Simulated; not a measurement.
# Ca2O9RbTa3, PBE: a self-consistent calculation at fixed positions

Program: an electronic-structure code (development build), plane waves with its own PAW datasets. The cell is a crystal's, with a point defect. It was generated, and needn't be a real material.

## Input

Lengths are in Å, energies in eV and positions fractional. Keys for the starting density, mixing and convergence are left out.

```yaml
crystal:
  lattice:
    - [3.909319, 0.004164, 0.005879]
    - [0.004164, 3.904771, 0.000886]
    - [0.022928, 0.003455, 15.288365]
  atoms:
    - { symbol: Ca, position: [0.534956, 0.517141, 0.142797] }
    - { symbol: Ca, position: [0.531379, 0.480226, 0.862152] }
    - { symbol: O, position: [0.027377, 0.968357, 0.409405] }
    - { symbol: O, position: [0.999261, 0.995148, 0.59403] }
    - { symbol: O, position: [0.994851, 0.471587, 0.263311] }
    - { symbol: O, position: [0.466419, 0.020424, 0.256268] }
    - { symbol: O, position: [0.978281, 0.510272, 0.73472] }
    - { symbol: O, position: [0.517047, 0.983948, 0.746959] }
    - { symbol: O, position: [0.00872, 0.513021, 0.002033] }
    - { symbol: O, position: [0.509102, 0.993196, 0.999461] }
    - { symbol: O, position: [0.983261, 0.99859, 0.127976] }
    - { symbol: Rb, position: [0.44892, 0.529908, 0.490523] }
    - { symbol: Ta, position: [0.022704, 0.003023, 0.997328] }
    - { symbol: Ta, position: [0.007762, 0.979743, 0.284467] }
    - { symbol: Ta, position: [0.009985, 0.004754, 0.709791] }
kpoints:
  mp_grid: { grid: [5, 5, 2], shift: [0.5, 0.0, 0.0] }
magnetization:
  spin_polarized: false
scf:
  occupations: { method: fermi_dirac, width: 0.1061 }
hamiltonian:
  pseudopotentials: { kind: paw }
  xc: pbe
basis:
  ecutwfc: 420
```

## Result

- Free energy: -41821.5187 eV per cell, -2788.1012 eV per atom (its zero depends on the PAW datasets)
- Energy extrapolated to zero smearing: -41821.4686 eV per cell
- Valence electrons: 122
- k-points at the start of the run: 26
- Spin: not polarised

Electrons near each atom are the smooth valence density's integral over a sphere (radii in Å: Ca 1.40, O 0.95, Rb 1.40, Ta 1.40). The spheres may overlap, only waves up to 11 Å⁻¹ are summed, and the values aren't ionic charges.

| Atom | Electrons |
|---|---|
| Ca 1 | 8.33 |
| Ca 2 | 8.40 |
| O 3 | 5.63 |
| O 4 | 5.72 |
| O 5 | 5.80 |
| O 6 | 5.81 |
| O 7 | 5.77 |
| O 8 | 5.74 |
| O 9 | 5.81 |
| O 10 | 5.81 |
| O 11 | 5.69 |
| Rb 12 | 7.46 |
| Ta 13 | 11.97 |
| Ta 14 | 11.91 |
| Ta 15 | 11.99 |

Long-wave Fourier components of the smooth valence density, as its integral over the cell times exp(-iG·r), in electrons:

| h k l | d, Å | Re | Im |
|---|---|---|---|
| 0 0 1 | 15.288 | 15.0 | -4.82 |
| 0 0 2 | 7.644 | -11.5 | -5.10 |
| 0 0 3 | 5.096 | 14.7 | -3.19 |
| 1 0 0 | 3.909 | 21.9 | -0.98 |
| 0 1 0 | 3.905 | 21.4 | 2.68 |
| 0 0 4 | 3.822 | 28.1 | 3.64 |
| 1 0 1 | 3.790 | -6.51 | 0.33 |
| 1 0 -1 | 3.785 | -2.25 | 6.80 |
| 0 1 1 | 3.784 | -2.36 | -4.54 |
| 0 1 -1 | 3.783 | -3.52 | 1.20 |
| 1 0 2 | 3.485 | -2.58 | -9.32 |
| 0 1 2 | 3.478 | -4.11 | -3.55 |
| 0 1 -2 | 3.477 | -4.98 | 7.23 |
| 1 0 -2 | 3.476 | -6.10 | 3.26 |

This state isn't known to be the ground state.
